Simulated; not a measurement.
# Te8Ga3, a composed functional: a self-consistent calculation at fixed positions

Program: an electronic-structure code (development build), plane waves with its own PAW datasets. The system is an isolated atom, molecule or cluster in a periodic box.

## Input

Lengths are in Å, energies in eV and positions fractional. Keys for the starting density, mixing and convergence are left out.

```yaml
crystal:
  lattice:
    - [18.26517, 0.0, 0.0]
    - [0.0, 18.26517, 0.0]
    - [0.0, 0.0, 18.26517]
  atoms:
    - { symbol: Te, position: [0.5, 0.5, 0.5] }
    - { symbol: Te, position: [0.416327722, 0.416327722, 0.583672278] }
    - { symbol: Ga, position: [0.458163861, 0.458163861, 0.361507954] }
    - { symbol: Ga, position: [0.638492046, 0.458163861, 0.541836139] }
    - { symbol: Te, position: [0.596655907, 0.319671816, 0.5] }
    - { symbol: Te, position: [0.680328184, 0.235999538, 0.583672278] }
    - { symbol: Ga, position: [0.458163861, 0.638492046, 0.541836139] }
    - { symbol: Te, position: [0.319671816, 0.5, 0.403344093] }
    - { symbol: Te, position: [0.235999538, 0.416327722, 0.319671816] }
    - { symbol: Te, position: [0.680328184, 0.5, 0.403344093] }
    - { symbol: Te, position: [0.596655907, 0.416327722, 0.319671816] }
kpoints:
  mp_grid: { grid: [1, 1, 1], shift: [0.0, 0.0, 0.0] }
magnetization:
  spin_polarized: false
scf:
  occupations: { method: fermi_dirac }
  lower_state_search: "off"
hamiltonian:
  pseudopotentials: { kind: paw }
  xc: { exchange: { pbe: 0.86, rpw86: 0.14 }, correlation: lda }
total_charge: -1
basis:
  ecutwfc: 420
```

## Result

- Free energy: -67840.3521 eV per cell, -6167.3047 eV per atom (its zero depends on the PAW datasets)
- Energy extrapolated to zero smearing: -67840.1589 eV per cell
- Valence electrons: 168
- k-points at the start of the run: 1
- Spin: not polarised

Electrons near each atom are the smooth valence density's integral over a sphere (radii in Å: Te 1.40, Ga 1.40). The spheres may overlap, only waves up to 11 Å⁻¹ are summed, and the values aren't ionic charges.

| Atom | Electrons |
|---|---|
| Te 1 | 14.23 |
| Te 2 | 14.07 |
| Ga 3 | 11.79 |
| Ga 4 | 11.86 |
| Te 5 | 14.07 |
| Te 6 | 14.04 |
| Ga 7 | 11.57 |
| Te 8 | 14.05 |
| Te 9 | 14.06 |
| Te 10 | 14.13 |
| Te 11 | 14.09 |

Long-wave Fourier components of the smooth valence density, as its integral over the cell times exp(-iG·r), in electrons:

| h k l | d, Å | Re | Im |
|---|---|---|---|
| 0 0 1 | 18.265 | -131 | -33.9 |
| 0 1 0 | 18.265 | -127 | -51.0 |
| 1 0 0 | 18.265 | -107 | 11.9 |
| 0 1 1 | 12.915 | 90.3 | 77.0 |
| 0 1 -1 | 12.915 | 103 | -3.08 |
| 1 0 1 | 12.915 | 75.1 | -3.96 |
| 1 0 -1 | 12.915 | 102 | -27.3 |
| 1 1 0 | 12.915 | 101 | 32.6 |
| 1 -1 0 | 12.915 | 63.3 | -20.7 |
| 1 1 1 | 10.545 | -78.1 | -26.3 |
| 1 1 -1 | 10.545 | -94.4 | -15.4 |
| 1 -1 1 | 10.545 | -44.8 | -5.78 |
| 1 -1 -1 | 10.545 | -50.4 | 45.0 |
| 0 0 2 | 9.133 | 55.0 | 24.7 |

This state isn't known to be the ground state.
